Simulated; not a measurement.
# AuPd3Al2Ca4, HSE06: a self-consistent calculation at fixed positions

Program: an electronic-structure code (development build), plane waves with its own PAW datasets. The cell is a crystal's, with a point defect. It was generated, and needn't be a real material.

## Input

Lengths are in Å, energies in eV and positions fractional. Keys for the starting density, mixing and convergence are left out.

```yaml
crystal:
  lattice:
    - [-0.05974, 5.700982, 0.056499]
    - [5.120624, -2.902375, -0.001197]
    - [1.667756, -0.091454, -7.662349]
  atoms:
    - { symbol: Au, position: [0.211367, 0.214587, 0.999104] }
    - { symbol: Pd, position: [0.047703, 0.776073, 0.497327] }
    - { symbol: Pd, position: [0.705034, 0.741796, 0.989911] }
    - { symbol: Pd, position: [0.961222, 0.230391, 0.493504] }
    - { symbol: Al, position: [0.122339, 0.018227, 0.765636] }
    - { symbol: Al, position: [0.841481, 0.960882, 0.234631] }
    - { symbol: Ca, position: [0.486539, 0.719017, 0.65191] }
    - { symbol: Ca, position: [0.824889, 0.363803, 0.85253] }
    - { symbol: Ca, position: [0.510478, 0.264364, 0.326496] }
    - { symbol: Ca, position: [0.185707, 0.713226, 0.179979] }
kpoints:
  mp_grid: { grid: [2, 2, 2], shift: [0, 0, 0] }
magnetization:
  spin_polarized: false
scf:
  occupations: { method: fermi_dirac }
hamiltonian:
  pseudopotentials: { kind: paw }
  xc: hse06
basis:
  ecutwfc: 420
```

## Result

The hybrid ran on the mesh above. Its free energy and density were then corrected to a 4×4×3 mesh, by adding the change that a PBE run showed between the two meshes.

- Free energy: -42430.8361 eV per cell, -4243.0836 eV per atom (its zero depends on the PAW datasets)
- Valence electrons: 119
- k-points at the start of the run: 8
- Spin: not polarised

Electrons near each atom are the smooth valence density's integral over a sphere (radii in Å: Au 1.40, Pd 1.40, Al 1.40, Ca 1.40). The spheres may overlap, only waves up to 11 Å⁻¹ are summed, and the values aren't ionic charges.

| Atom | Electrons |
|---|---|
| Au 1 | 18.13 |
| Pd 2 | 17.38 |
| Pd 3 | 17.43 |
| Pd 4 | 17.33 |
| Al 5 | 2.35 |
| Al 6 | 2.27 |
| Ca 7 | 8.44 |
| Ca 8 | 8.41 |
| Ca 9 | 8.45 |
| Ca 10 | 8.48 |

Long-wave Fourier components of the smooth valence density, as its integral over the cell times exp(-iG·r), in electrons:

| h k l | d, Å | Re | Im |
|---|---|---|---|
| 0 0 1 | 7.670 | 1.05 | -1.40 |
| 1 -1 0 | 4.981 | 15.4 | 0.78 |
| 0 1 0 | 4.980 | 1.45 | 1.57 |
| 1 0 0 | 4.913 | 22.3 | -1.60 |
| 0 1 1 | 4.638 | -6.00 | -4.16 |
| 1 -1 -1 | 4.429 | 35.7 | -1.26 |
| 1 0 1 | 4.307 | -26.5 | 1.17 |
| 1 0 -1 | 3.986 | -8.78 | 1.65 |
| 1 -1 1 | 3.964 | 14.8 | 3.55 |
| 0 0 2 | 3.835 | 40.8 | 3.95 |
| 0 1 -1 | 3.830 | -1.54 | 1.89 |
| 0 1 2 | 3.398 | 26.1 | -3.08 |
| 1 -1 -2 | 3.233 | 14.9 | 5.45 |
| 1 0 2 | 3.156 | 14.1 | 3.34 |

This state isn't known to be the ground state.
